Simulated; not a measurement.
# Bi2P4Br2Sr2, a composed functional: a self-consistent calculation at fixed positions

Program: an electronic-structure code (development build), plane waves with its own PAW datasets. The cell is a known structure type with other elements put in, then strained and with its atoms displaced. It was generated, and needn't be a real material.

## Input

Lengths are in Å, energies in eV and positions fractional. Keys for the starting density, mixing and convergence are left out.

```yaml
crystal:
  lattice:
    - [6.20139, -0.019812, 0.010317]
    - [3.122721, -6.804983, -0.025538]
    - [-0.010099, -0.027028, -6.147031]
  atoms:
    - { symbol: Bi, position: [0.072265, 0.853218, 0.729927] }
    - { symbol: Bi, position: [0.904991, 0.168868, 0.261934] }
    - { symbol: P, position: [0.22206, 0.011867, 0.972673] }
    - { symbol: P, position: [0.725715, 0.006145, 0.488999] }
    - { symbol: P, position: [0.780093, 0.973994, 0.991132] }
    - { symbol: P, position: [0.235413, 0.984848, 0.515547] }
    - { symbol: Br, position: [0.764831, 0.555643, 0.764311] }
    - { symbol: Br, position: [0.271619, 0.458994, 0.237542] }
    - { symbol: Sr, position: [0.405065, 0.226615, 0.728265] }
    - { symbol: Sr, position: [0.573208, 0.782066, 0.236997] }
kpoints:
  mp_grid: { grid: [2, 2, 2], shift: [0, 0, 0] }
magnetization:
  spin_polarized: false
scf:
  occupations: { method: fermi_dirac }
hamiltonian:
  pseudopotentials: { kind: paw }
  xc: { exchange: pbe, correlation: pbe, exx: { coeff: 0.345 } }
basis:
  ecutwfc: 420
```

## Result

The hybrid ran on the mesh above. Its free energy and density were then corrected to a 3×3×3 mesh, by adding the change that a PBE run showed between the two meshes.

- Free energy: -40484.2437 eV per cell, -4048.4244 eV per atom (its zero depends on the PAW datasets)
- Valence electrons: 84
- k-points at the start of the run: 8
- Spin: not polarised

Electrons near each atom are the smooth valence density's integral over a sphere (radii in Å: Bi 1.40, P 1.39, Br 1.40, Sr 1.40). The spheres may overlap, only waves up to 11 Å⁻¹ are summed, and the values aren't ionic charges.

| Atom | Electrons |
|---|---|
| Bi 1 | 13.52 |
| Bi 2 | 13.06 |
| P 3 | 4.80 |
| P 4 | 4.87 |
| P 5 | 4.76 |
| P 6 | 5.14 |
| Br 7 | 6.08 |
| Br 8 | 6.07 |
| Sr 9 | 8.24 |
| Sr 10 | 8.22 |

Long-wave Fourier components of the smooth valence density, as its integral over the cell times exp(-iG·r), in electrons:

| h k l | d, Å | Re | Im |
|---|---|---|---|
| 0 1 0 | 6.795 | 22.0 | 0.09 |
| 0 0 1 | 6.147 | -1.97 | 0.91 |
| 1 1 0 | 5.655 | 9.38 | 0.21 |
| 1 0 0 | 5.628 | 8.67 | 0.58 |
| 0 1 1 | 4.579 | -10.0 | 3.06 |
| 0 1 -1 | 4.538 | 5.71 | -0.60 |
| 1 0 -1 | 4.165 | -8.71 | -1.44 |
| 1 1 1 | 4.163 | -11.0 | -3.04 |
| 1 1 -1 | 4.160 | 7.69 | 0.38 |
| 1 0 1 | 4.137 | 8.05 | 3.27 |
| 1 2 0 | 3.669 | 13.8 | -0.86 |
| 1 -1 0 | 3.647 | 8.18 | 0.21 |
| 0 2 0 | 3.397 | -2.52 | 1.64 |
| 1 2 1 | 3.158 | -29.3 | 0.78 |

This state isn't known to be the ground state.
